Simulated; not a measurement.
# V6P8, PBEsol: a self-consistent calculation at fixed positions

Program: an electronic-structure code (development build), plane waves with its own PAW datasets. The cell is a known structure type with other elements put in, at an estimated volume. It was generated, and needn't be a real material.

## Input

Lengths are in Å, energies in eV and positions fractional. Keys for the starting density, mixing and convergence are left out.

```yaml
crystal:
  lattice:
    - [-6.038784, 0.0, 2.466231]
    - [0.0, 0.0, 4.932462]
    - [0.0, 7.343248, 2.466231]
  atoms:
    - { symbol: V, position: [0.50376, 0.15907, 0.16458] }
    - { symbol: V, position: [0.49624, 0.82741, 0.83542] }
    - { symbol: V, position: [0.99624, 0.91283, 0.66458] }
    - { symbol: V, position: [0.00376, 0.57365, 0.33542] }
    - { symbol: P, position: [0.8348, 0.8393, 0.9998] }
    - { symbol: P, position: [0.1652, 0.6739, 0.0002] }
    - { symbol: P, position: [0.6652, 0.9241, 0.4998] }
    - { symbol: P, position: [0.3348, 0.0891, 0.5002] }
    - { symbol: P, position: [0.3202, 0.425, 0.8456] }
    - { symbol: P, position: [0.6798, 0.5908, 0.1544] }
    - { symbol: P, position: [0.1798, 0.9952, 0.3456] }
    - { symbol: P, position: [0.8202, 0.5206, 0.6544] }
    - { symbol: V, position: [0.0, 0.25, 0.0] }
    - { symbol: V, position: [0.5, 0.5, 0.5] }
kpoints:
  mp_grid: { grid: [3, 4, 3], shift: [0.5, 0.0, 0.5] }
magnetization:
  spin_polarized: false
scf:
  occupations: { method: fermi_dirac, width: 0.0557 }
  lower_state_search: "off"
hamiltonian:
  pseudopotentials: { kind: paw }
  xc: pbesol
basis:
  ecutwfc: 420
```

## Result

- Free energy: -23228.2618 eV per cell, -1659.1616 eV per atom (its zero depends on the PAW datasets)
- Energy extrapolated to zero smearing: -23228.1666 eV per cell
- Valence electrons: 118
- k-points at the start of the run: 19
- Spin: not polarised

Electrons near each atom are the smooth valence density's integral over a sphere (radii in Å: V 1.40, P 1.39). The spheres may overlap, only waves up to 11 Å⁻¹ are summed, and the values aren't ionic charges.

| Atom | Electrons |
|---|---|
| V 1 | 12.05 |
| V 2 | 12.05 |
| V 3 | 12.05 |
| V 4 | 12.05 |
| P 5 | 5.55 |
| P 6 | 5.55 |
| P 7 | 5.55 |
| P 8 | 5.55 |
| P 9 | 5.07 |
| P 10 | 5.07 |
| P 11 | 5.07 |
| P 12 | 5.07 |
| V 13 | 12.04 |
| V 14 | 12.04 |

Long-wave Fourier components of the smooth valence density, as its integral over the cell times exp(-iG·r), in electrons:

| h k l | d, Å | Re | Im |
|---|---|---|---|
| 1 0 1 | 4.664 | 2.93 | 0.00 |
| 1 0 -1 | 4.664 | 2.93 | 0.00 |
| 0 1 0 | 4.360 | -0.12 | 5.89 |
| 0 1 1 | 4.360 | -5.89 | -0.12 |
| 1 1 0 | 4.360 | -5.89 | -0.12 |
| 1 1 1 | 4.360 | -0.12 | 5.89 |
| 0 0 2 | 3.672 | 7.27 | 0.00 |
| 0 1 2 | 3.339 | -18.5 | -20.2 |
| 0 1 -1 | 3.339 | 20.2 | -18.5 |
| 1 1 2 | 3.339 | 20.2 | -18.5 |
| 1 1 -1 | 3.339 | -18.5 | -20.2 |
| 1 0 2 | 3.137 | 7.20 | 0.00 |
| 1 0 -2 | 3.137 | -7.20 | 0.00 |
| 1 -1 0 | 3.051 | 2.30 | -2.25 |

This state isn't known to be the ground state.
